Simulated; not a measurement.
# Pb4P4, PBE: a self-consistent calculation at fixed positions

Program: an electronic-structure code (development build), plane waves with its own PAW datasets. The cell is disordered. It was generated, and needn't be a real material.

## Input

Lengths are in Å, energies in eV and positions fractional. Keys for the starting density, mixing and convergence are left out.

```yaml
crystal:
  lattice:
    - [5.59563, -0.117772, 1.705092]
    - [-1.031053, 5.424711, 0.201627]
    - [-0.3088, -0.350085, 7.211755]
  atoms:
    - { symbol: Pb, position: [0.546411, 0.737392, 0.996038] }
    - { symbol: Pb, position: [0.599779, 0.597877, 0.53238] }
    - { symbol: Pb, position: [0.097709, 0.405114, 0.321589] }
    - { symbol: Pb, position: [0.079423, 0.758565, 0.698319] }
    - { symbol: P, position: [0.883726, 0.21932, 0.82741] }
    - { symbol: P, position: [0.403061, 0.178184, 0.834607] }
    - { symbol: P, position: [0.592179, 0.096052, 0.363004] }
    - { symbol: P, position: [0.069711, 0.90697, 0.140377] }
kpoints:
  mp_grid: { grid: [3, 4, 3], shift: [0.0, 0.5, 0.5] }
magnetization:
  spin_polarized: false
scf:
  occupations: { method: fermi_dirac }
  lower_state_search: "off"
hamiltonian:
  pseudopotentials: { kind: paw }
  xc: pbe
basis:
  ecutwfc: 420
```

## Result

- Free energy: -50644.0962 eV per cell, -6330.5120 eV per atom (its zero depends on the PAW datasets)
- Energy extrapolated to zero smearing: -50644.0035 eV per cell
- Valence electrons: 76
- k-points at the start of the run: 18
- Spin: not polarised

Electrons near each atom are the smooth valence density's integral over a sphere (radii in Å: Pb 1.40, P 1.39). The spheres may overlap, only waves up to 11 Å⁻¹ are summed, and the values aren't ionic charges.

| Atom | Electrons |
|---|---|
| Pb 1 | 11.90 |
| Pb 2 | 11.94 |
| Pb 3 | 11.89 |
| Pb 4 | 11.94 |
| P 5 | 4.02 |
| P 6 | 4.05 |
| P 7 | 4.00 |
| P 8 | 4.03 |

Long-wave Fourier components of the smooth valence density, as its integral over the cell times exp(-iG·r), in electrons:

| h k l | d, Å | Re | Im |
|---|---|---|---|
| 0 0 1 | 6.988 | -4.98 | 4.19 |
| 1 0 0 | 5.557 | -0.83 | -1.17 |
| 0 1 0 | 5.422 | -10.3 | 15.5 |
| 1 0 1 | 5.017 | -7.06 | -2.18 |
| 0 1 1 | 4.383 | 0.56 | 7.04 |
| 1 -1 0 | 4.320 | 3.18 | 6.43 |
| 0 1 -1 | 4.191 | 22.1 | -1.06 |
| 1 -1 1 | 3.972 | 13.4 | 7.31 |
| 1 0 -1 | 3.893 | -2.73 | 0.58 |
| 1 1 0 | 3.553 | -1.86 | -6.89 |
| 0 0 2 | 3.494 | 1.10 | 2.38 |
| 1 1 1 | 3.448 | -3.12 | 7.16 |
| 1 -1 -1 | 3.435 | -13.7 | 4.39 |
| 1 0 2 | 3.370 | -23.3 | 12.1 |

This state isn't known to be the ground state.
